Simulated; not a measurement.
# V2B2, PBE: a self-consistent calculation at fixed positions

Program: an electronic-structure code (development build), plane waves with its own PAW datasets. The cell is strained, with displaced atoms. It was generated, and needn't be a real material.

## Input

Lengths are in Å, energies in eV and positions fractional. Keys for the starting density, mixing and convergence are left out.

```yaml
crystal:
  lattice:
    - [3.094281, -0.034269, -0.017221]
    - [1.592191, -4.040065, 0.040396]
    - [0.016724, 0.036204, -2.922677]
  atoms:
    - { symbol: V, position: [0.158559, 0.698856, 0.739805] }
    - { symbol: V, position: [0.867876, 0.298153, 0.260731] }
    - { symbol: B, position: [0.439791, 0.126683, 0.744228] }
    - { symbol: B, position: [0.558366, 0.875963, 0.246058] }
kpoints:
  mp_grid: { grid: [6, 5, 6], shift: [0.5, 0.5, 0.5] }
magnetization:
  spin_polarized: false
scf:
  occupations: { method: fermi_dirac }
  lower_state_search: "off"
hamiltonian:
  pseudopotentials: { kind: paw }
  xc: pbe
basis:
  ecutwfc: 420
```

## Result

- Free energy: -6139.9954 eV per cell, -1534.9988 eV per atom (its zero depends on the PAW datasets)
- Energy extrapolated to zero smearing: -6139.9757 eV per cell
- Valence electrons: 32
- k-points at the start of the run: 90
- Spin: not polarised

Electrons near each atom are the smooth valence density's integral over a sphere (radii in Å: V 1.40, B 1.15). The spheres may overlap, only waves up to 11 Å⁻¹ are summed, and the values aren't ionic charges.

| Atom | Electrons |
|---|---|
| V 1 | 12.81 |
| V 2 | 12.84 |
| B 3 | 3.39 |
| B 4 | 3.38 |

Long-wave Fourier components of the smooth valence density, as the integral over the cell of the density times exp(-iG·r), in electrons:

| h k l | d, Å | Re | Im |
|---|---|---|---|
| 0 1 0 | 4.021 | -3.37 | -0.08 |
| 0 0 1 | 2.922 | -1.11 | 0.00 |
| 1 1 0 | 2.909 | 6.74 | -0.69 |
| 1 0 0 | 2.866 | 7.39 | -0.85 |
| 0 1 -1 | 2.392 | 12.0 | 0.21 |
| 0 1 1 | 2.336 | -11.2 | -0.07 |
| 1 0 1 | 2.066 | 9.20 | -0.72 |
| 1 1 1 | 2.064 | -10.5 | 0.74 |
| 1 1 -1 | 2.059 | 9.64 | -0.67 |
| 1 2 0 | 2.049 | -11.5 | 0.72 |
| 1 0 -1 | 2.026 | -9.84 | 0.78 |
| 0 2 0 | 2.011 | -9.21 | -0.17 |
| 1 -1 0 | 2.004 | -11.0 | 0.97 |
| 1 2 -1 | 1.686 | 3.54 | -0.22 |

This state isn't known to be the ground state.
